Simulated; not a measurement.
# Cd2RuO4, PBE +U: a self-consistent calculation at fixed positions

Program: an electronic-structure code (development build), plane waves with its own PAW datasets. The cell is a known structure type with other elements put in, at an estimated volume. It was generated, and needn't be a real material.

## Input

Lengths are in Å, energies in eV and positions fractional. Keys for the starting density, mixing and convergence are left out.

```yaml
crystal:
  lattice:
    - [0.0, 3.659488, 0.0]
    - [3.659488, 0.0, 0.0]
    - [1.829744, 1.829744, -6.015195]
  atoms:
    - { symbol: Cd, position: [0.3525, 0.3525, 0.295], spin: 0.0 }
    - { symbol: Cd, position: [0.6475, 0.6475, 0.705], spin: 0.0 }
    - { symbol: Ru, position: [0.0, 0.0, 0.0], spin: 2.0 }
    - { symbol: O, position: [0.5, 0.0, 0.0], spin: 0.0 }
    - { symbol: O, position: [0.0, 0.5, 0.0], spin: 0.0 }
    - { symbol: O, position: [0.1624, 0.1624, 0.6752], spin: 0.0 }
    - { symbol: O, position: [0.8376, 0.8376, 0.3248], spin: 0.0 }
kpoints:
  mp_grid: { grid: [5, 5, 3], shift: [0.5, 0.5, 0.0] }
magnetization:
  spin_polarized: true
scf:
  occupations: { method: methfessel_paxton, width: 0.0501 }
hamiltonian:
  pseudopotentials: { kind: paw }
  xc: pbe
  hubbard:
    projectors: all-electron-ortho-atomic
    sites: [{ species: Ru, l: d, u_eff: 2.96 }]
    double_counting: amf
basis:
  ecutwfc: 420
```

## Result

- Free energy: -24652.3844 eV per cell, -3521.7692 eV per atom (its zero depends on the PAW datasets)
- Energy extrapolated to zero smearing: -24652.3846 eV per cell
- Valence electrons: 80
- k-points at the start of the run: 38 (the crystal's symmetry wasn't imposed)
- Spin: collinear
- Total spin moment of the cell: about 0.6 μB

Electrons near each atom are the smooth valence density's integral over a sphere (radii in Å: Cd 1.40, Ru 1.40, O 0.95). The spheres may overlap, only waves up to 11 Å⁻¹ are summed, and the values aren't ionic charges. The spin moments are the program's own, from other spheres that don't overlap.

| Atom | Electrons | Spin moment, μB |
|---|---|---|
| Cd 1 | 18.53 | 0.01 |
| Cd 2 | 18.53 | 0.01 |
| Ru 3 | 16.94 | 0.27 |
| O 4 | 5.90 | 0.06 |
| O 5 | 5.90 | 0.02 |
| O 6 | 5.64 | 0.03 |
| O 7 | 5.64 | 0.03 |

Eigenvalues of the Hubbard occupation matrices (spin up; spin down):

- Ru 3 4d: 0.40 0.42 0.78 0.87 0.87; 0.40 0.42 0.64 0.68 0.85

Long-wave Fourier components of the smooth valence density, as its integral over the cell times exp(-iG·r), in electrons:

| h k l | d, Å | Re | Im |
|---|---|---|---|
| 0 0 1 | 6.015 | 9.86 | 0.00 |
| 0 1 0 | 3.501 | -1.85 | 0.00 |
| 0 1 1 | 3.501 | -1.85 | 0.00 |
| 1 0 0 | 3.501 | -1.79 | 0.00 |
| 1 0 1 | 3.501 | -1.79 | 0.00 |
| 0 0 2 | 3.008 | -9.62 | 0.00 |
| 0 1 -1 | 2.703 | 23.6 | 0.00 |
| 1 0 -1 | 2.703 | 23.6 | 0.00 |
| 0 1 2 | 2.703 | 23.6 | 0.00 |
| 1 0 2 | 2.703 | 23.6 | 0.00 |
| 1 1 1 | 2.588 | 32.3 | 0.00 |
| 1 -1 0 | 2.588 | 32.3 | 0.00 |
| 1 1 0 | 2.377 | -9.59 | 0.00 |
| 1 1 2 | 2.377 | -9.59 | 0.00 |

This state isn't known to be the ground state.
